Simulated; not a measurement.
# Rb2Te2Au2, r2SCAN: a self-consistent calculation at fixed positions

Program: an electronic-structure code (development build), plane waves with its own PAW datasets. The cell matches entry 1510282 of the Crystallography Open Database, at 1.014 times its volume per atom.

## Input

Lengths are in Å, energies in eV and positions fractional. Keys for the starting density, mixing and convergence are left out.

```yaml
crystal:
  lattice:
    - [4.701749, 0.0, 0.0]
    - [-2.350875, 4.071836, 0.0]
    - [0.0, 0.0, 10.421879]
  atoms:
    - { symbol: Rb, position: [0.0, 0.0, 0.0] }
    - { symbol: Rb, position: [0.0, 0.0, 0.5] }
    - { symbol: Te, position: [0.3333, 0.6667, 0.75] }
    - { symbol: Te, position: [0.6666, 0.3333, 0.25] }
    - { symbol: Au, position: [0.3333, 0.6667, 0.25] }
    - { symbol: Au, position: [0.6666, 0.3333, 0.75] }
kpoints:
  mp_grid: { grid: [5, 5, 2], shift: [0.0, 0.0, 0.0] }
magnetization:
  spin_polarized: false
scf:
  occupations: { method: gaussian, width: 0.2104 }
  lower_state_search: "off"
hamiltonian:
  pseudopotentials: { kind: paw }
  xc: r2scan
basis:
  ecutwfc: 500
```

## Result

- Free energy: -46877.2281 eV per cell, -7812.8713 eV per atom (its zero depends on the PAW datasets)
- Energy extrapolated to zero smearing: -46877.2180 eV per cell
- Valence electrons: 88
- k-points at the start of the run: 18
- Spin: not polarised

Electrons near each atom are the smooth valence density's integral over a sphere (radii in Å: Rb 1.40, Te 1.40, Au 1.40). The spheres may overlap, only waves up to 11 Å⁻¹ are summed, and the values aren't ionic charges.

| Atom | Electrons |
|---|---|
| Rb 1 | 7.46 |
| Rb 2 | 7.46 |
| Te 3 | 14.17 |
| Te 4 | 14.17 |
| Au 5 | 17.89 |
| Au 6 | 17.89 |

Long-wave Fourier components of the smooth valence density, as the integral over the cell of the density times exp(-iG·r), in electrons:

| h k l | d, Å | Re | Im |
|---|---|---|---|
| 0 0 2 | 5.211 | -45.2 | 0.00 |
| 0 1 0 | 4.072 | -14.9 | 0.00 |
| 1 -1 0 | 4.072 | -14.9 | -0.01 |
| 1 0 0 | 4.072 | -14.9 | -0.01 |
| 0 1 1 | 3.793 | 4.68 | 0.00 |
| 0 1 -1 | 3.793 | -4.68 | 0.00 |
| 1 -1 1 | 3.793 | 4.68 | 0.00 |
| 1 -1 -1 | 3.793 | -4.68 | 0.00 |
| 1 0 1 | 3.793 | -4.68 | 0.00 |
| 1 0 -1 | 3.793 | 4.68 | 0.00 |
| 0 1 2 | 3.208 | 31.3 | 0.00 |
| 0 1 -2 | 3.208 | 31.3 | 0.00 |
| 1 -1 2 | 3.208 | 31.4 | 0.01 |
| 1 -1 -2 | 3.208 | 31.4 | 0.01 |

This state isn't known to be the ground state.
